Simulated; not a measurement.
# Ca4Li2, PBE: a self-consistent calculation at fixed positions

Program: an electronic-structure code (development build), plane waves with its own PAW datasets. The cell is a known structure type with other elements put in, at an estimated volume, with no exact symmetry. It was generated, and needn't be a real material.

## Input

Lengths are in Å, energies in eV and positions fractional. Keys for the starting density, mixing and convergence are left out.

```yaml
crystal:
  lattice:
    - [-0.04914977, 4.50508587, 0.01438142]
    - [4.46687351, -0.04914977, 0.03938105]
    - [2.14268714, 2.20380191, -7.5828213]
  atoms:
    - { symbol: Ca, position: [0.506901, 0.995869, 0.987824] }
    - { symbol: Ca, position: [0.002145, 0.523262, 0.019298] }
    - { symbol: Ca, position: [0.342249, 0.288704, 0.367126] }
    - { symbol: Ca, position: [0.624073, 0.552575, 0.689114] }
    - { symbol: Li, position: [0.161719, 0.163436, 0.733619] }
    - { symbol: Li, position: [0.864191, 0.809882, 0.265992] }
kpoints:
  mp_grid: { grid: [4, 4, 3], shift: [0.0, 0.0, 0.0] }
magnetization:
  spin_polarized: false
scf:
  occupations: { method: fermi_dirac, width: 0.1444 }
  lower_state_search: "off"
hamiltonian:
  pseudopotentials: { kind: paw }
  xc: pbe
basis:
  ecutwfc: 420
```

## Result

- Free energy: -7673.7917 eV per cell, -1278.9653 eV per atom (its zero depends on the PAW datasets)
- Energy extrapolated to zero smearing: -7673.5956 eV per cell
- Valence electrons: 46
- k-points at the start of the run: 26
- Spin: not polarised

Electrons near each atom are the smooth valence density's integral over a sphere (radii in Å: Ca 1.40, Li 1.40). The spheres may overlap, only waves up to 11 Å⁻¹ are summed, and the values aren't ionic charges.

| Atom | Electrons |
|---|---|
| Ca 1 | 8.64 |
| Ca 2 | 8.62 |
| Ca 3 | 8.42 |
| Ca 4 | 8.51 |
| Li 5 | 2.84 |
| Li 6 | 2.73 |

Long-wave Fourier components of the smooth valence density, as its integral over the cell times exp(-iG·r), in electrons:

| h k l | d, Å | Re | Im |
|---|---|---|---|
| 0 0 1 | 7.609 | 7.93 | 1.28 |
| 1 0 0 | 4.327 | -6.35 | -0.97 |
| 1 0 1 | 4.311 | -1.31 | -1.15 |
| 0 1 0 | 4.305 | -6.41 | -3.24 |
| 0 1 1 | 4.265 | 0.40 | 1.72 |
| 0 0 2 | 3.804 | 3.45 | 1.40 |
| 0 1 -1 | 3.381 | 5.65 | 6.96 |
| 1 0 -1 | 3.379 | 8.22 | 4.97 |
| 1 0 2 | 3.357 | 8.41 | -4.80 |
| 0 1 2 | 3.323 | 9.43 | 4.75 |
| 1 -1 0 | 3.207 | 2.79 | -5.39 |
| 1 1 1 | 3.137 | 1.77 | 5.53 |
| 1 -1 1 | 2.963 | -16.3 | 2.90 |
| 1 -1 -1 | 2.947 | -16.5 | 0.77 |

This state isn't known to be the ground state.
